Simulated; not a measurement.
# Au6In6La6, r2SCAN: a self-consistent calculation at fixed positions

Program: an electronic-structure code (development build), plane waves with its own PAW datasets. The cell is strained, with displaced atoms. It was generated, and needn't be a real material.

## Input

Lengths are in Å, energies in eV and positions fractional. Keys for the starting density, mixing and convergence are left out.

```yaml
crystal:
  lattice:
    - [7.615923, 0.082224, 0.011599]
    - [-3.736754, 6.695206, -0.108173]
    - [0.012955, -0.132024, 8.858429]
  atoms:
    - { symbol: Au, position: [0.006869, 0.997417, 0.250224] }
    - { symbol: Au, position: [0.978621, 0.986967, 0.723644] }
    - { symbol: In, position: [0.2673, 0.999421, 0.013394] }
    - { symbol: In, position: [0.253892, 0.988095, 0.518039] }
    - { symbol: In, position: [0.728483, 0.756951, 0.991298] }
    - { symbol: In, position: [0.76105, 0.786748, 0.520328] }
    - { symbol: In, position: [0.014438, 0.268146, 0.980187] }
    - { symbol: In, position: [0.994173, 0.260295, 0.524593] }
    - { symbol: Au, position: [0.314607, 0.661437, 0.002884] }
    - { symbol: Au, position: [0.324804, 0.672027, 0.484458] }
    - { symbol: Au, position: [0.68253, 0.335154, 0.980905] }
    - { symbol: Au, position: [0.644808, 0.335854, 0.503405] }
    - { symbol: La, position: [0.623707, 0.005488, 0.266457] }
    - { symbol: La, position: [0.608089, 0.010868, 0.787379] }
    - { symbol: La, position: [0.416089, 0.402468, 0.249799] }
    - { symbol: La, position: [0.405779, 0.410901, 0.759987] }
    - { symbol: La, position: [0.969523, 0.589707, 0.243393] }
    - { symbol: La, position: [0.027962, 0.639875, 0.778366] }
kpoints:
  mp_grid: { grid: [3, 3, 2], shift: [0.0, 0.5, 0.5] }
magnetization:
  spin_polarized: false
scf:
  occupations: { method: fermi_dirac, width: 0.1489 }
  lower_state_search: "off"
hamiltonian:
  pseudopotentials: { kind: paw }
  xc: r2scan
basis:
  ecutwfc: 500
```

## Result

- Free energy: -150253.0613 eV per cell, -8347.3923 eV per atom (its zero depends on the PAW datasets)
- Energy extrapolated to zero smearing: -150252.6735 eV per cell
- Valence electrons: 258
- k-points at the start of the run: 9
- Spin: not polarised

Electrons near each atom are the smooth valence density's integral over a sphere (radii in Å: Au 1.40, In 1.40, La 1.40). The spheres may overlap, only waves up to 11 Å⁻¹ are summed, and the values aren't ionic charges.

| Atom | Electrons |
|---|---|
| Au 1 | 17.93 |
| Au 2 | 18.16 |
| In 3 | 11.56 |
| In 4 | 11.54 |
| In 5 | 11.56 |
| In 6 | 11.67 |
| In 7 | 11.56 |
| In 8 | 11.50 |
| Au 9 | 18.03 |
| Au 10 | 17.91 |
| Au 11 | 18.01 |
| Au 12 | 17.91 |
| La 13 | 8.19 |
| La 14 | 8.29 |
| La 15 | 8.16 |
| La 16 | 8.19 |
| La 17 | 8.18 |
| La 18 | 8.26 |

Long-wave Fourier components of the smooth valence density, as its integral over the cell times exp(-iG·r), in electrons:

| h k l | d, Å | Re | Im |
|---|---|---|---|
| 0 0 1 | 8.855 | 1.09 | 5.74 |
| 0 1 0 | 6.733 | 13.6 | 3.43 |
| 1 0 0 | 6.690 | 12.0 | 1.47 |
| 1 -1 0 | 6.568 | 8.15 | 0.76 |
| 0 1 -1 | 5.439 | -8.26 | -1.25 |
| 1 0 -1 | 5.369 | 3.28 | -2.49 |
| 1 -1 1 | 5.321 | -8.65 | 2.15 |
| 1 0 1 | 5.308 | -5.36 | 2.13 |
| 0 1 1 | 5.284 | -4.70 | 0.88 |
| 1 -1 -1 | 5.231 | -5.26 | 0.94 |
| 0 0 2 | 4.428 | 50.1 | 1.65 |
| 1 1 0 | 3.904 | 52.1 | -3.75 |
| 1 -2 0 | 3.831 | 51.7 | -11.7 |
| 2 -1 0 | 3.807 | 44.3 | 22.2 |

This state isn't known to be the ground state.
